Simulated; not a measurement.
# CsCrP2S7, a composed functional: a self-consistent calculation at fixed positions

Program: an electronic-structure code (development build), plane waves with its own PAW datasets. The cell is strained, with displaced atoms. It was generated, and needn't be a real material.

## Input

Lengths are in Å, energies in eV and positions fractional. Keys for the starting density, mixing and convergence are left out.

```yaml
crystal:
  lattice:
    - [4.218791, 4.777082, -0.028638]
    - [4.317435, -4.865812, 0.076721]
    - [0.84681, 0.064662, -6.57392]
  atoms:
    - { symbol: Cs, position: [0.889004, 0.108502, 0.993089] }
    - { symbol: Cr, position: [0.489016, 0.497277, 0.489712] }
    - { symbol: P, position: [0.922423, 0.647065, 0.5797] }
    - { symbol: P, position: [0.342524, 0.055206, 0.418917] }
    - { symbol: S, position: [0.677654, 0.641417, 0.775972] }
    - { symbol: S, position: [0.348454, 0.323938, 0.229975] }
    - { symbol: S, position: [0.849786, 0.526885, 0.328989] }
    - { symbol: S, position: [0.464036, 0.158818, 0.681374] }
    - { symbol: S, position: [0.17377, 0.554384, 0.719361] }
    - { symbol: S, position: [0.455897, 0.821047, 0.288122] }
    - { symbol: S, position: [0.00815, 0.991789, 0.502685] }
kpoints:
  mp_grid: { grid: [3, 3, 3], shift: [0.0, 0.0, 0.0] }
magnetization:
  spin_polarized: false
scf:
  occupations: { method: fermi_dirac }
  lower_state_search: "off"
hamiltonian:
  pseudopotentials: { kind: paw }
  xc: { exchange: rpw86, correlation: pbe }
basis:
  ecutwfc: 420
```

## Result

- Free energy: -17082.9436 eV per cell, -1552.9949 eV per atom (its zero depends on the PAW datasets)
- Energy extrapolated to zero smearing: -17082.7852 eV per cell
- Valence electrons: 75
- k-points at the start of the run: 14
- Spin: not polarised

Electrons near each atom are the smooth valence density's integral over a sphere (radii in Å: Cs 1.40, Cr 1.40, P 1.39, S 1.32). The spheres may overlap, only waves up to 11 Å⁻¹ are summed, and the values aren't ionic charges.

| Atom | Electrons |
|---|---|
| Cs 1 | 6.67 |
| Cr 2 | 13.38 |
| P 3 | 5.72 |
| P 4 | 5.50 |
| S 5 | 5.56 |
| S 6 | 5.44 |
| S 7 | 5.54 |
| S 8 | 5.39 |
| S 9 | 5.43 |
| S 10 | 5.52 |
| S 11 | 5.44 |

Long-wave Fourier components of the smooth valence density, as its integral over the cell times exp(-iG·r), in electrons:

| h k l | d, Å | Re | Im |
|---|---|---|---|
| 0 0 1 | 6.577 | -22.9 | -0.24 |
| 0 1 0 | 6.438 | -11.1 | -0.23 |
| 1 0 0 | 6.291 | -10.6 | -0.66 |
| 1 -1 0 | 4.820 | 14.8 | -3.97 |
| 1 0 1 | 4.806 | 8.24 | 9.31 |
| 0 1 1 | 4.792 | 9.02 | -6.83 |
| 0 1 -1 | 4.430 | 13.4 | -2.45 |
| 1 0 -1 | 4.324 | 13.4 | 1.54 |
| 1 1 0 | 4.235 | 4.68 | 0.46 |
| 1 -1 1 | 3.929 | -8.69 | 9.79 |
| 1 -1 -1 | 3.848 | -9.81 | 10.6 |
| 1 1 1 | 3.778 | -10.2 | -0.68 |
| 1 1 -1 | 3.378 | 0.71 | 0.06 |
| 0 0 2 | 3.289 | 3.41 | 2.21 |

This state isn't known to be the ground state.
